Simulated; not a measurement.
# Cu5Tb, r2SCAN +U: a self-consistent calculation at fixed positions

Program: an electronic-structure code (development build), plane waves with its own PAW datasets. The cell matches entry 2106138 of the Crystallography Open Database, at 0.998 times its volume per atom.

## Input

Lengths are in Å, energies in eV and positions fractional. Keys for the starting density, mixing and convergence are left out.

```yaml
crystal:
  lattice:
    - [5.02676914, 0.0, 0.0]
    - [-2.51338457, 4.353312, 0.0]
    - [0.0, 0.0, 4.08737292]
  atoms:
    - { symbol: Cu, position: [0.5, 0.0, 0.5], spin: 1.0 }
    - { symbol: Cu, position: [0.5, 0.5, 0.5], spin: -1.0 }
    - { symbol: Cu, position: [0.0, 0.5, 0.5], spin: 1.0 }
    - { symbol: Tb, position: [0.0, 0.0, 0.0], spin: -6.0 }
    - { symbol: Cu, position: [0.3333, 0.6667, 0.0], spin: 1.0 }
    - { symbol: Cu, position: [0.6666, 0.3333, 0.0], spin: -1.0 }
kpoints:
  mp_grid: { grid: [4, 4, 5], shift: [0.0, 0.0, 0.0] }
magnetization:
  spin_polarized: true
scf:
  occupations: { method: fermi_dirac }
hamiltonian:
  pseudopotentials: { kind: paw }
  xc: r2scan
  hubbard:
    projectors: all-electron-ortho-atomic
    sites:
      - { species: Cu, l: d, u_eff: 4.7 }
      - { species: Tb, l: f, u_eff: 3.92 }
basis:
  ecutwfc: 500
```

## Result

- Free energy: -43111.6824 eV per cell, -7185.2804 eV per atom (its zero depends on the PAW datasets)
- Energy extrapolated to zero smearing: -43111.6298 eV per cell
- Valence electrons: 114
- k-points at the start of the run: 42 (the crystal's symmetry wasn't imposed)
- Spin: collinear
- Total spin moment of the cell: about -6.9 μB

Electrons near each atom are the smooth valence density's integral over a sphere (radii in Å: Cu 1.40, Tb 1.40). The spheres may overlap, only waves up to 11 Å⁻¹ are summed, and the values aren't ionic charges. The spin moments are the program's own, from other spheres that don't overlap.

| Atom | Electrons | Spin moment, μB |
|---|---|---|
| Cu 1 | 18.83 | -0.04 |
| Cu 2 | 18.83 | -0.04 |
| Cu 3 | 18.83 | -0.04 |
| Tb 4 | 16.63 | -6.20 |
| Cu 5 | 18.77 | -0.03 |
| Cu 6 | 18.77 | -0.03 |

Long-wave Fourier components of the smooth valence density, as its integral over the cell times exp(-iG·r), in electrons:

| h k l | d, Å | Re | Im |
|---|---|---|---|
| 0 1 0 | 4.353 | -18.9 | 0.00 |
| 1 0 0 | 4.353 | -18.9 | -0.01 |
| 1 -1 0 | 4.353 | -18.9 | -0.01 |
| 0 0 1 | 4.087 | -2.37 | 0.00 |
| 0 1 1 | 2.980 | 11.4 | 0.00 |
| 0 1 -1 | 2.980 | 11.4 | 0.00 |
| 1 0 1 | 2.980 | 11.4 | 0.00 |
| 1 0 -1 | 2.980 | 11.4 | 0.00 |
| 1 -1 1 | 2.980 | 11.4 | 0.00 |
| 1 -1 -1 | 2.980 | 11.4 | 0.00 |
| 1 1 0 | 2.513 | 23.1 | 0.01 |
| 1 -2 0 | 2.513 | 23.1 | 0.01 |
| 2 -1 0 | 2.513 | 23.1 | 0.02 |
| 0 2 0 | 2.177 | 32.7 | 0.00 |

This state isn't known to be the ground state. An open f shell has many self-consistent states, and a run often ends in a higher one.
